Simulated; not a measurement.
# Ni5Ho, PBE with spin-orbit coupling: a self-consistent calculation at fixed positions

Program: an electronic-structure code (development build), plane waves with its own PAW datasets. The cell is a known structure type with other elements put in, then strained and with its atoms displaced. It was generated, and needn't be a real material.

## Input

Lengths are in Å, energies in eV and positions fractional. Keys for the starting density, mixing and convergence are left out.

```yaml
crystal:
  lattice:
    - [4.999534, -0.072731, -0.179034]
    - [-2.562754, 4.119686, 0.028409]
    - [-0.145465, -0.057331, 4.019127]
  atoms:
    - { symbol: Ni, position: [0.274152, 0.633994, 0.984171], spin: 2, spin_axis: [-0.03617, -0.01425, 0.99924] }
    - { symbol: Ni, position: [0.585662, 0.301573, 0.051068], spin: 2, spin_axis: [-0.03617, -0.01425, 0.99924] }
    - { symbol: Ni, position: [0.532719, 0.997295, 0.479629], spin: 2, spin_axis: [-0.03617, -0.01425, 0.99924] }
    - { symbol: Ni, position: [0.581403, 0.535718, 0.52717], spin: 2, spin_axis: [-0.03617, -0.01425, 0.99924] }
    - { symbol: Ni, position: [0.960718, 0.502648, 0.521919], spin: 2, spin_axis: [-0.03617, -0.01425, 0.99924] }
    - { symbol: Ho, position: [0.018819, 0.977445, 0.951886], spin: 4, spin_axis: [-0.03617, -0.01425, 0.99924] }
kpoints:
  mp_grid: { grid: [4, 5, 5], shift: [0.0, 0.0, 0.5] }
magnetization:
  noncollinear: true
  spin_orbit: true
scf:
  occupations: { method: fermi_dirac }
hamiltonian:
  pseudopotentials: { kind: paw_fr }
  xc: pbe
basis:
  ecutwfc: 420
```

## Result

- Free energy: -40531.8944 eV per cell, -6755.3157 eV per atom (its zero depends on the PAW datasets)
- Energy extrapolated to zero smearing: -40531.7589 eV per cell
- Valence electrons: 111
- k-points at the start of the run: 100
- Spin: spinor wavefunctions
- Total spin moment of the cell: about (-2.0, 3.5, 2.7) μB

Electrons near each atom are the smooth valence density's integral over a sphere (radii in Å: Ni 1.38, Ho 1.40). The spheres may overlap, only waves up to 11 Å⁻¹ are summed, and the values aren't ionic charges. The spin moments are the program's own, under a smooth weight round each atom that overlaps its neighbours', so an atom can show some of a neighbour's spin and they needn't add up to the total.

| Atom | Electrons | Spin moment (x, y, z), μB |
|---|---|---|
| Ni 1 | 17.81 | -0.10, 0.20, 0.14 |
| Ni 2 | 18.12 | -0.09, 0.16, 0.12 |
| Ni 3 | 17.96 | -0.11, 0.22, 0.16 |
| Ni 4 | 18.24 | -0.12, 0.23, 0.17 |
| Ni 5 | 18.31 | -0.12, 0.25, 0.18 |
| Ho 6 | 19.12 | -1.40, 2.45, 1.89 |

Long-wave Fourier components of the smooth valence density, as its integral over the cell times exp(-iG·r), in electrons:

| h k l | d, Å | Re | Im |
|---|---|---|---|
| 1 -1 0 | 4.317 | -12.6 | -12.5 |
| 1 0 0 | 4.197 | -13.1 | 5.22 |
| 0 1 0 | 4.081 | -14.1 | 3.12 |
| 0 0 1 | 4.010 | -0.32 | 4.22 |
| 1 0 -1 | 3.018 | 8.74 | -30.0 |
| 1 -1 -1 | 3.009 | 17.1 | -7.22 |
| 0 1 -1 | 2.905 | 18.5 | -2.28 |
| 1 -1 1 | 2.872 | 11.3 | 4.77 |
| 0 1 1 | 2.817 | 6.08 | -5.11 |
| 1 0 1 | 2.794 | 13.5 | -11.6 |
| 2 -1 0 | 2.494 | 21.6 | 8.70 |
| 1 -2 0 | 2.421 | 22.2 | 3.39 |
| 1 1 0 | 2.357 | 15.5 | 6.00 |
| 2 -1 -1 | 2.190 | 31.3 | 14.6 |

This state isn't known to be the ground state. An open f shell has many self-consistent states, and a run often ends in a higher one.
